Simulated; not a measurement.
# N4H8MnCl2, a composed functional: a self-consistent calculation at fixed positions

Program: an electronic-structure code (development build), plane waves with its own PAW datasets. The cell is strained, with displaced atoms. It was generated, and needn't be a real material.

## Input

Lengths are in Å, energies in eV and positions fractional. Keys for the starting density, mixing and convergence are left out.

```yaml
crystal:
  lattice:
    - [4.567283, 4.107207, 0.004901]
    - [4.591962, -4.135182, -0.048355]
    - [1.176239, -0.031018, -4.270699]
  atoms:
    - { symbol: "N", position: [0.244731, 0.853401, 0.594489] }
    - { symbol: "N", position: [0.152718, 0.762711, 0.3868] }
    - { symbol: "N", position: [0.765355, 0.164945, 0.38056] }
    - { symbol: "N", position: [0.840455, 0.249853, 0.601465] }
    - { symbol: H, position: [0.309936, 0.996969, 0.454636] }
    - { symbol: H, position: [0.001115, 0.674996, 0.520001] }
    - { symbol: H, position: [0.670866, 0.005672, 0.508283] }
    - { symbol: H, position: [0.989514, 0.301316, 0.495494] }
    - { symbol: Mn, position: [0.990289, 0.007248, 0.011994] }
    - { symbol: Cl, position: [0.287874, 0.295334, 0.000503] }
    - { symbol: Cl, position: [0.702927, 0.705373, 0.014538] }
    - { symbol: H, position: [0.380042, 0.725564, 0.700258] }
    - { symbol: H, position: [0.267098, 0.609965, 0.295277] }
    - { symbol: H, position: [0.631882, 0.276915, 0.280399] }
    - { symbol: H, position: [0.740291, 0.35084, 0.710248] }
kpoints:
  mp_grid: { grid: [3, 3, 4], shift: [0.0, 0.5, 0.0] }
magnetization:
  spin_polarized: false
scf:
  occupations: { method: fermi_dirac }
  lower_state_search: "off"
hamiltonian:
  pseudopotentials: { kind: paw }
  xc: { exchange: rpw86, correlation: none }
basis:
  ecutwfc: 420
```

## Result

- Free energy: -7698.5123 eV per cell, -513.2342 eV per atom (its zero depends on the PAW datasets)
- Energy extrapolated to zero smearing: -7698.3813 eV per cell
- Valence electrons: 57
- k-points at the start of the run: 19
- Spin: not polarised

Electrons near each atom are the smooth valence density's integral over a sphere (radii in Å: N 1.02, H 0.66, Mn 1.40, Cl 1.28). The spheres may overlap, only waves up to 11 Å⁻¹ are summed, and the values aren't ionic charges.

| Atom | Electrons |
|---|---|
| N 1 | 5.36 |
| N 2 | 5.28 |
| N 3 | 5.37 |
| N 4 | 5.67 |
| H 5 | 0.93 |
| H 6 | 0.80 |
| H 7 | 0.74 |
| H 8 | 1.01 |
| Mn 9 | 13.97 |
| Cl 10 | 6.16 |
| Cl 11 | 6.15 |
| H 12 | 0.72 |
| H 13 | 0.69 |
| H 14 | 0.81 |
| H 15 | 1.06 |

Long-wave Fourier components of the smooth valence density, as its integral over the cell times exp(-iG·r), in electrons:

| h k l | d, Å | Re | Im |
|---|---|---|---|
| 0 1 0 | 6.029 | 15.1 | -1.06 |
| 1 0 0 | 6.014 | 15.5 | 0.87 |
| 1 1 0 | 4.409 | 18.9 | -0.85 |
| 0 0 1 | 4.265 | 6.12 | -2.23 |
| 1 -1 0 | 4.121 | 5.95 | 1.17 |
| 0 1 1 | 3.852 | 5.77 | -1.50 |
| 1 0 1 | 3.807 | 5.65 | -0.20 |
| 1 1 1 | 3.588 | 0.19 | -0.41 |
| 1 0 -1 | 3.223 | 4.25 | 1.66 |
| 0 1 -1 | 3.201 | 4.17 | 0.53 |
| 0 2 0 | 3.014 | -5.60 | -0.25 |
| 2 0 0 | 3.007 | -5.65 | 1.31 |
| 1 -1 -1 | 2.983 | 26.7 | 2.46 |
| 1 -1 1 | 2.945 | 26.3 | 0.87 |

This state isn't known to be the ground state.
